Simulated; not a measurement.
# Pd2Cu2As2S4, PBE +U: a self-consistent calculation at fixed positions

Program: an electronic-structure code (development build), plane waves with its own PAW datasets. The cell is a known structure type with other elements put in, then strained and with its atoms displaced. It was generated, and needn't be a real material.

## Input

Lengths are in Å, energies in eV and positions fractional. Keys for the starting density, mixing and convergence are left out.

```yaml
crystal:
  lattice:
    - [-5.919914, -0.146634, -0.018495]
    - [0.011871, 0.10103, 3.624542]
    - [0.204838, 8.059769, 2.025791]
  atoms:
    - { symbol: Pd, position: [0.750493, 0.887391, 0.358119] }
    - { symbol: Pd, position: [0.248617, 0.228675, 0.641189] }
    - { symbol: Cu, position: [0.752783, 0.602997, 0.908685] }
    - { symbol: Cu, position: [0.255074, 0.499717, 0.096491] }
    - { symbol: As, position: [0.138515, 0.818787, 0.462645] }
    - { symbol: As, position: [0.637901, 0.282974, 0.540761] }
    - { symbol: S, position: [0.357829, 0.632599, 0.832279] }
    - { symbol: S, position: [0.855348, 0.468667, 0.163106] }
    - { symbol: S, position: [0.35048, 0.934602, 0.234958] }
    - { symbol: S, position: [0.848776, 0.167752, 0.765835] }
kpoints:
  mp_grid: { grid: [3, 5, 3], shift: [0.0, 0.0, 0.0] }
magnetization:
  spin_polarized: true
scf:
  occupations: { method: fermi_dirac }
hamiltonian:
  pseudopotentials: { kind: paw }
  xc: pbe
  hubbard:
    projectors: all-electron-ortho-atomic
    sites:
      - { species: Cu, l: d, u_eff: 4.31 }
      - { species: Pd, l: d, u_eff: 0.98 }
    double_counting: amf
basis:
  ecutwfc: 420
```

## Result

- Free energy: -40518.8505 eV per cell, -4051.8850 eV per atom (its zero depends on the PAW datasets)
- Energy extrapolated to zero smearing: -40518.7860 eV per cell
- Valence electrons: 128
- k-points at the start of the run: 23
- Spin: collinear, with every site's spin moment under 0.01 μB

Electrons near each atom are the smooth valence density's integral over a sphere (radii in Å: Pd 1.40, Cu 1.40, As 1.40, S 1.32). The spheres may overlap, only waves up to 11 Å⁻¹ are summed, and the values aren't ionic charges.

| Atom | Electrons |
|---|---|
| Pd 1 | 17.54 |
| Pd 2 | 17.59 |
| Cu 3 | 19.03 |
| Cu 4 | 18.93 |
| As 5 | 14.37 |
| As 6 | 14.35 |
| S 7 | 5.44 |
| S 8 | 5.47 |
| S 9 | 5.55 |
| S 10 | 5.58 |

Long-wave Fourier components of the smooth valence density, as its integral over the cell times exp(-iG·r), in electrons:

| h k l | d, Å | Re | Im |
|---|---|---|---|
| 0 0 1 | 7.993 | -11.6 | -0.18 |
| 1 0 0 | 5.914 | -0.20 | 0.05 |
| 1 0 -1 | 4.871 | 1.00 | 3.61 |
| 1 0 1 | 4.646 | -1.63 | -2.44 |
| 0 0 2 | 3.996 | 16.2 | -0.93 |
| 0 1 1 | 3.573 | -17.3 | 5.73 |
| 0 1 0 | 3.490 | -14.9 | 4.40 |
| 1 0 -2 | 3.390 | 42.1 | -3.76 |
| 1 0 2 | 3.238 | -41.0 | 5.20 |
| 1 -1 -1 | 3.079 | -11.2 | 5.12 |
| 0 1 2 | 3.073 | -49.4 | 18.2 |
| 1 1 1 | 3.038 | 5.51 | -12.6 |
| 1 1 0 | 3.015 | -5.72 | 12.8 |
| 1 -1 0 | 2.998 | 12.1 | -4.90 |

This state isn't known to be the ground state.
